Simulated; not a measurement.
# Se2Fe2, r2SCAN +U: a self-consistent calculation at fixed positions

Program: an electronic-structure code (development build), plane waves with its own PAW datasets. The cell is a known structure type with other elements put in, then strained and with its atoms displaced. It was generated, and needn't be a real material.

## Input

Lengths are in Å, energies in eV and positions fractional. Keys for the starting density, mixing and convergence are left out.

```yaml
crystal:
  lattice:
    - [1.86774, 3.249443, -0.020181]
    - [-1.873693, 3.25288, -0.053883]
    - [0.048412, -0.061425, 5.074916]
  atoms:
    - { symbol: Se, position: [0.36799, 0.30911, 0.301971] }
    - { symbol: Se, position: [0.732653, 0.634036, 0.767055] }
    - { symbol: Fe, position: [0.958636, 0.028303, 0.000177] }
    - { symbol: Fe, position: [0.011269, 0.060086, 0.517345] }
kpoints:
  mp_grid: { grid: [6, 6, 4], shift: [0.5, 0.0, 0.0] }
magnetization:
  spin_polarized: false
scf:
  occupations: { method: fermi_dirac, width: 0.1448 }
  lower_state_search: "off"
hamiltonian:
  pseudopotentials: { kind: paw }
  xc: r2scan
  hubbard:
    projectors: all-electron-ortho-atomic
    sites: [{ species: Fe, l: d, u_eff: 5.63 }]
basis:
  ecutwfc: 500
```

## Result

- Free energy: -19920.5723 eV per cell, -4980.1431 eV per atom (its zero depends on the PAW datasets)
- Energy extrapolated to zero smearing: -19920.5711 eV per cell
- Valence electrons: 64
- k-points at the start of the run: 72
- Spin: not polarised

Electrons near each atom are the smooth valence density's integral over a sphere (radii in Å: Se 1.40, Fe 1.40). The spheres may overlap, only waves up to 11 Å⁻¹ are summed, and the values aren't ionic charges.

| Atom | Electrons |
|---|---|
| Se 1 | 15.43 |
| Se 2 | 15.54 |
| Fe 3 | 15.70 |
| Fe 4 | 16.06 |

Eigenvalues of the Hubbard occupation matrices (for one spin):

- Fe 3 3d: 0.20 0.20 0.98 0.99 0.99
- Fe 4 3d: 0.20 0.26 0.97 0.98 0.98

Long-wave Fourier components of the smooth valence density, as the integral over the cell of the density times exp(-iG·r), in electrons:

| h k l | d, Å | Re | Im |
|---|---|---|---|
| 0 0 1 | 5.073 | -2.89 | 2.15 |
| 1 1 0 | 3.251 | 9.88 | -2.45 |
| 0 1 0 | 3.244 | 11.0 | -8.67 |
| 1 0 0 | 3.240 | 14.4 | 5.19 |
| 0 1 -1 | 2.768 | 17.4 | 8.22 |
| 1 1 -1 | 2.767 | -15.1 | 3.34 |
| 1 0 1 | 2.736 | -15.4 | 13.7 |
| 1 0 -1 | 2.725 | 18.9 | 0.45 |
| 1 1 1 | 2.708 | 18.4 | 0.39 |
| 0 1 1 | 2.700 | -14.9 | 3.74 |
| 0 0 2 | 2.537 | 3.20 | 5.76 |
| 0 1 -2 | 2.026 | 20.9 | -0.03 |
| 1 1 -2 | 2.023 | 27.7 | 2.09 |
| 1 0 2 | 2.002 | 23.0 | -6.51 |

This state isn't known to be the ground state. Spin polarisation was switched off, and a magnetic state may lie much lower.
